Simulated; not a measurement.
# Na2Fe2O4, r2SCAN: a self-consistent calculation at fixed positions

Program: an electronic-structure code (development build), plane waves with its own PAW datasets. The cell matches entry 1010644 of the Crystallography Open Database, at 1.016 times its volume per atom.

## Input

Lengths are in Å, energies in eV and positions fractional. Keys for the starting density, mixing and convergence are left out.

```yaml
crystal:
  lattice:
    - [10.42086114, 1.3462495, 2.59373865]
    - [4.80068017, 2.92230308, 0.0]
    - [0.81950081, -1.3462495, -2.59373865]
  atoms:
    - { symbol: Na, position: [0.0, 0.0, 0.0] }
    - { symbol: Na, position: [0.5, 0.0, 0.5] }
    - { symbol: Fe, position: [0.0, 0.5, 0.5] }
    - { symbol: Fe, position: [0.5, 0.5, 0.0] }
    - { symbol: O, position: [0.222, 0.222, 0.0] }
    - { symbol: O, position: [0.722, 0.222, 0.5] }
    - { symbol: O, position: [0.278, 0.778, 0.5] }
    - { symbol: O, position: [0.778, 0.778, 0.0] }
kpoints:
  mp_grid: { grid: [4, 7, 6], shift: [0.5, 0.5, 0.0] }
magnetization:
  spin_polarized: true
scf:
  occupations: { method: methfessel_paxton, width: 0.0134 }
hamiltonian:
  pseudopotentials: { kind: paw }
  xc: r2scan
basis:
  ecutwfc: 500
```

## Result

- Free energy: -14225.6756 eV per cell, -1778.2094 eV per atom (its zero depends on the PAW datasets)
- Energy extrapolated to zero smearing: -14225.6756 eV per cell
- Valence electrons: 74
- k-points at the start of the run: 84 (the crystal's symmetry wasn't imposed)
- Spin: collinear
- Total spin moment of the cell: about 0.0 μB

Electrons near each atom are the smooth valence density's integral over a sphere (radii in Å: Na 1.40, Fe 1.40, O 0.95). The spheres may overlap, only waves up to 11 Å⁻¹ are summed, and the values aren't ionic charges. The spin moments are the program's own, from other spheres that don't overlap.

| Atom | Electrons | Spin moment, μB |
|---|---|---|
| Na 1 | 8.39 | -0.01 |
| Na 2 | 8.39 | 0.01 |
| Fe 3 | 16.29 | 3.79 |
| Fe 4 | 16.29 | -3.79 |
| O 5 | 5.80 | 0.09 |
| O 6 | 5.80 | -0.09 |
| O 7 | 5.80 | -0.09 |
| O 8 | 5.80 | 0.09 |

Long-wave Fourier components of the smooth valence density, as its integral over the cell times exp(-iG·r), in electrons:

| h k l | d, Å | Re | Im |
|---|---|---|---|
| 2 1 0 | 5.340 | -23.3 | 0.00 |
| 4 2 0 | 2.670 | 25.1 | 0.00 |
| 1 0 1 | 2.594 | -5.14 | 0.00 |
| 1 0 -1 | 2.594 | -5.14 | 0.00 |
| 0 1 0 | 2.594 | -5.13 | 0.00 |
| 1 1 -1 | 2.497 | 17.4 | 0.00 |
| 1 1 1 | 2.497 | 17.4 | 0.00 |
| 2 0 0 | 2.497 | 17.4 | 0.00 |
| 3 1 1 | 2.197 | 40.2 | 0.00 |
| 3 1 -1 | 2.197 | 40.2 | 0.00 |
| 2 2 0 | 2.197 | 40.2 | 0.00 |
| 3 2 1 | 2.032 | 3.36 | 0.00 |
| 4 1 0 | 2.032 | 3.33 | 0.00 |
| 3 2 -1 | 2.032 | 3.36 | 0.00 |

This state isn't known to be the ground state.
